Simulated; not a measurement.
# NaBeSi3, PBE: a self-consistent calculation at fixed positions

Program: an electronic-structure code (development build), plane waves with its own PAW datasets. The cell is a known structure type with other elements put in, at an estimated volume. It was generated, and needn't be a real material.

## Input

Lengths are in Å, energies in eV and positions fractional. Keys for the starting density, mixing and convergence are left out.

```yaml
crystal:
  lattice:
    - [3.730646, 0.0, 0.0]
    - [0.0, 3.730646, 0.0]
    - [0.0, 0.0, 3.730646]
  atoms:
    - { symbol: Na, position: [0.5, 0.5, 0.5] }
    - { symbol: Be, position: [0.0, 0.0, 0.0] }
    - { symbol: Si, position: [0.0, 0.0, 0.5] }
    - { symbol: Si, position: [0.5, 0.0, 0.0] }
    - { symbol: Si, position: [0.0, 0.5, 0.0] }
kpoints:
  mp_grid: { grid: [5, 5, 5], shift: [0.0, 0.0, 0.0] }
magnetization:
  spin_polarized: false
scf:
  occupations: { method: fermi_dirac }
  lower_state_search: "off"
hamiltonian:
  pseudopotentials: { kind: paw }
  xc: pbe
basis:
  ecutwfc: 420
```

## Result

- Free energy: -3477.9329 eV per cell, -695.5866 eV per atom (its zero depends on the PAW datasets)
- Energy extrapolated to zero smearing: -3477.9048 eV per cell
- Valence electrons: 23
- k-points at the start of the run: 10
- Spin: not polarised

Electrons near each atom are the smooth valence density's integral over a sphere (radii in Å: Na 1.40, Be 1.31, Si 1.40). The spheres may overlap, only waves up to 11 Å⁻¹ are summed, and the values aren't ionic charges.

| Atom | Electrons |
|---|---|
| Na 1 | 9.07 |
| Be 2 | 4.44 |
| Si 3 | 4.15 |
| Si 4 | 4.15 |
| Si 5 | 4.15 |

Long-wave Fourier components of the smooth valence density, as its integral over the cell times exp(-iG·r), in electrons:

| h k l | d, Å | Re | Im |
|---|---|---|---|
| 0 0 1 | 3.731 | -4.34 | 0.00 |
| 0 1 0 | 3.731 | -4.34 | 0.00 |
| 1 0 0 | 3.731 | -4.34 | 0.00 |
| 0 1 1 | 2.638 | 6.10 | 0.00 |
| 0 1 -1 | 2.638 | 6.10 | 0.00 |
| 1 0 1 | 2.638 | 6.10 | 0.00 |
| 1 0 -1 | 2.638 | 6.10 | 0.00 |
| 1 1 0 | 2.638 | 6.10 | 0.00 |
| 1 -1 0 | 2.638 | 6.10 | 0.00 |
| 1 1 1 | 2.154 | -5.84 | 0.00 |
| 1 1 -1 | 2.154 | -5.84 | 0.00 |
| 1 -1 1 | 2.154 | -5.84 | 0.00 |
| 1 -1 -1 | 2.154 | -5.84 | 0.00 |
| 0 0 2 | 1.865 | 4.85 | 0.00 |

This state isn't known to be the ground state.
